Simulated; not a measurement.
# HoB2Co3, HSE06: a self-consistent calculation at fixed positions

Program: an electronic-structure code (development build), plane waves with its own PAW datasets. The cell is a known structure type with other elements put in, at an estimated volume. It was generated, and needn't be a real material.

## Input

Lengths are in Å, energies in eV and positions fractional. Keys for the starting density, mixing and convergence are left out.

```yaml
crystal:
  lattice:
    - [4.980954, 0.0, 0.0]
    - [-2.490477, 4.313632, 0.0]
    - [0.0, 0.0, 3.048436]
  atoms:
    - { symbol: Ho, position: [0.0, 0.0, 0.0] }
    - { symbol: B, position: [0.3333, 0.6667, 0.0] }
    - { symbol: B, position: [0.6666, 0.3333, 0.0] }
    - { symbol: Co, position: [0.5, 0.0, 0.5] }
    - { symbol: Co, position: [0.5, 0.5, 0.5] }
    - { symbol: Co, position: [0.0, 0.5, 0.5] }
kpoints:
  mp_grid: { grid: [3, 3, 4], shift: [0, 0, 0] }
magnetization:
  spin_polarized: false
scf:
  occupations: { method: fermi_dirac }
hamiltonian:
  pseudopotentials: { kind: paw }
  xc: hse06
basis:
  ecutwfc: 420
```

## Result

The hybrid ran on the mesh above. Its free energy and density were then corrected to a 4×4×6 mesh, by adding the change that a PBE run showed between the two meshes.

- Free energy: -27000.0572 eV per cell, -4500.0095 eV per atom (its zero depends on the PAW datasets)
- Valence electrons: 78
- Spin: not polarised

Electrons near each atom are the smooth valence density's integral over a sphere (radii in Å: Ho 1.40, B 1.15, Co 1.39). The spheres may overlap, only waves up to 11 Å⁻¹ are summed, and the values aren't ionic charges.

| Atom | Electrons |
|---|---|
| Ho 1 | 18.86 |
| B 2 | 2.95 |
| B 3 | 2.95 |
| Co 4 | 17.43 |
| Co 5 | 17.42 |
| Co 6 | 17.42 |

Long-wave Fourier components of the smooth valence density, as its integral over the cell times exp(-iG·r), in electrons:

| h k l | d, Å | Re | Im |
|---|---|---|---|
| 1 0 0 | 4.314 | -0.20 | 0.00 |
| 1 -1 0 | 4.314 | -0.20 | 0.00 |
| 0 1 0 | 4.314 | -0.19 | 0.00 |
| 0 0 1 | 3.048 | -21.9 | 0.00 |
| 2 -1 0 | 2.490 | 2.05 | 0.00 |
| 1 1 0 | 2.490 | 2.04 | 0.00 |
| 1 -2 0 | 2.490 | 2.04 | 0.00 |
| 1 0 1 | 2.490 | 22.0 | 0.00 |
| 1 0 -1 | 2.490 | 22.0 | 0.00 |
| 1 -1 1 | 2.490 | 22.0 | 0.00 |
| 1 -1 -1 | 2.490 | 22.0 | 0.00 |
| 0 1 1 | 2.490 | 22.0 | 0.00 |
| 0 1 -1 | 2.490 | 22.0 | 0.00 |
| 2 0 0 | 2.157 | 39.9 | 0.00 |

This state isn't known to be the ground state.
